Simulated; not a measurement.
# Ga2B2O6, a composed functional: a self-consistent calculation at fixed positions

Program: an electronic-structure code (development build), plane waves with its own PAW datasets. The cell is a slab in vacuum. It was generated, and needn't be a real material.

## Input

Lengths are in Å, energies in eV and positions fractional. Keys for the starting density, mixing and convergence are left out.

```yaml
crystal:
  lattice:
    - [4.576567, 0.0, 0.0]
    - [-2.295253, 4.91717, 0.0]
    - [0.0, 0.0, 20.08109672]
  atoms:
    - { symbol: Ga, position: [0.060827, 0.956468, 0.43380116] }
    - { symbol: Ga, position: [0.762151, 0.373153, 0.53345697] }
    - { symbol: B, position: [0.406066, 0.664809, 0.48341057] }
    - { symbol: B, position: [0.095875, 0.054263, 0.57531203] }
    - { symbol: O, position: [0.54091, 0.608505, 0.53830149] }
    - { symbol: O, position: [0.586584, 0.730852, 0.42328365] }
    - { symbol: O, position: [0.105837, 0.675765, 0.48441086] }
    - { symbol: O, position: [0.977223, 0.111559, 0.5183821] }
    - { symbol: O, position: [0.550255, 0.221774, 0.44457599] }
    - { symbol: O, position: [0.403407, 0.035934, 0.57671635] }
kpoints:
  mp_grid: { grid: [4, 4, 1], shift: [0.0, 0.0, 0.0] }
magnetization:
  spin_polarized: false
scf:
  occupations: { method: fermi_dirac }
  lower_state_search: "off"
hamiltonian:
  pseudopotentials: { kind: paw }
  xc:
    exchange: { pbe: { weight: 1.0, kappa: 0.482, mu: 0.2793 } }
    correlation: lda
efield:
  axis: 3
  dipole_correction: true
basis:
  ecutwfc: 420
```

## Result

- Free energy: -11448.2160 eV per cell, -1144.8216 eV per atom (its zero depends on the PAW datasets)
- Energy extrapolated to zero smearing: -11448.1717 eV per cell
- Valence electrons: 68
- k-points at the start of the run: 10
- Spin: not polarised

Electrons near each atom are the smooth valence density's integral over a sphere (radii in Å: Ga 1.40, B 1.15, O 0.95). The spheres may overlap, only waves up to 11 Å⁻¹ are summed, and the values aren't ionic charges.

| Atom | Electrons |
|---|---|
| Ga 1 | 12.18 |
| Ga 2 | 12.35 |
| B 3 | 5.09 |
| B 4 | 3.92 |
| O 5 | 5.89 |
| O 6 | 5.76 |
| O 7 | 5.91 |
| O 8 | 5.89 |
| O 9 | 5.50 |
| O 10 | 5.69 |

Long-wave Fourier components of the smooth valence density, as its integral over the cell times exp(-iG·r), in electrons:

| h k l | d, Å | Re | Im |
|---|---|---|---|
| 0 0 1 | 20.081 | -63.7 | -2.02 |
| 0 0 2 | 10.040 | 51.8 | 3.38 |
| 0 0 3 | 6.694 | -35.2 | -3.55 |
| 0 0 4 | 5.020 | 17.7 | 2.26 |
| 0 1 0 | 4.917 | 6.69 | -0.06 |
| 0 1 1 | 4.776 | -0.78 | -2.22 |
| 0 1 -1 | 4.776 | -9.74 | 2.91 |
| 0 1 2 | 4.416 | -6.58 | 3.98 |
| 0 1 -2 | 4.416 | 9.40 | -6.20 |
| 1 -1 0 | 4.152 | 2.56 | -12.0 |
| 1 0 0 | 4.147 | 0.17 | 4.73 |
| 1 -1 1 | 4.066 | -1.72 | 6.75 |
| 1 -1 -1 | 4.066 | -2.09 | 15.5 |
| 1 0 1 | 4.061 | -1.44 | -6.93 |

This state isn't known to be the ground state.
